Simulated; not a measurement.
# O2Cl2Fe2, ωPBEh: a self-consistent calculation at fixed positions

Program: an electronic-structure code (development build), plane waves with its own PAW datasets. The cell is a known structure type with other elements put in, at an estimated volume. It was generated, and needn't be a real material.

## Input

Lengths are in Å, energies in eV and positions fractional. Keys for the starting density, mixing and convergence are left out.

```yaml
crystal:
  lattice:
    - [3.70937519, 0.0, 0.0]
    - [0.0, 3.29297713, 0.0]
    - [0.0, 0.0, 7.88217817]
  atoms:
    - { symbol: O, position: [0.75, 0.75, 0.9446] }
    - { symbol: O, position: [0.25, 0.25, 0.0554] }
    - { symbol: Cl, position: [0.25, 0.25, 0.66804] }
    - { symbol: Cl, position: [0.75, 0.75, 0.33196] }
    - { symbol: Fe, position: [0.25, 0.75, 0.88068], spin: 4.0 }
    - { symbol: Fe, position: [0.75, 0.25, 0.11932], spin: -4.0 }
kpoints:
  mp_grid: { grid: [5, 6, 3], shift: [0, 0, 0] }
magnetization:
  spin_polarized: true
scf:
  occupations: { method: fermi_dirac, width: 0.0318 }
hamiltonian:
  pseudopotentials: { kind: paw }
  xc: wpbeh
basis:
  ecutwfc: 420
```

## Result

- Free energy: -12259.4525 eV per cell, -2043.2421 eV per atom (its zero depends on the PAW datasets)
- Energy extrapolated to zero smearing: -12259.4525 eV per cell
- Valence electrons: 58
- k-points at the start of the run: 24
- Spin: collinear
- Total spin moment of the cell: about 0.0 μB

Electrons near each atom are the smooth valence density's integral over a sphere (radii in Å: O 0.95, Cl 1.28, Fe 1.40). The spheres may overlap, only waves up to 11 Å⁻¹ are summed, and the values aren't ionic charges. The spin moments are the program's own, from other spheres that don't overlap.

| Atom | Electrons | Spin moment, μB |
|---|---|---|
| O 1 | 5.79 | 0.05 |
| O 2 | 5.79 | -0.05 |
| Cl 3 | 6.28 | 0.18 |
| Cl 4 | 6.28 | -0.18 |
| Fe 5 | 15.65 | 3.92 |
| Fe 6 | 15.65 | -3.92 |

Long-wave Fourier components of the smooth valence density, as its integral over the cell times exp(-iG·r), in electrons:

| h k l | d, Å | Re | Im |
|---|---|---|---|
| 0 0 1 | 7.882 | 26.4 | 0.00 |
| 0 0 2 | 3.941 | 4.76 | 0.00 |
| 1 0 1 | 3.356 | 19.7 | 0.00 |
| 1 0 -1 | 3.356 | -19.7 | 0.00 |
| 0 1 1 | 3.038 | -12.1 | 0.00 |
| 0 1 -1 | 3.038 | 12.1 | 0.00 |
| 1 0 2 | 2.701 | 10.5 | 0.00 |
| 1 0 -2 | 2.701 | -10.5 | 0.00 |
| 0 0 3 | 2.627 | -3.12 | 0.00 |
| 0 1 2 | 2.527 | -29.6 | 0.00 |
| 0 1 -2 | 2.527 | 29.6 | 0.00 |
| 1 1 0 | 2.463 | 6.97 | 0.00 |
| 1 -1 0 | 2.463 | -6.97 | 0.00 |
| 1 1 1 | 2.351 | 9.11 | 0.00 |

This state isn't known to be the ground state. A hybrid can settle in a wrong state on a partly filled d or f shell, so these values are doubtful.
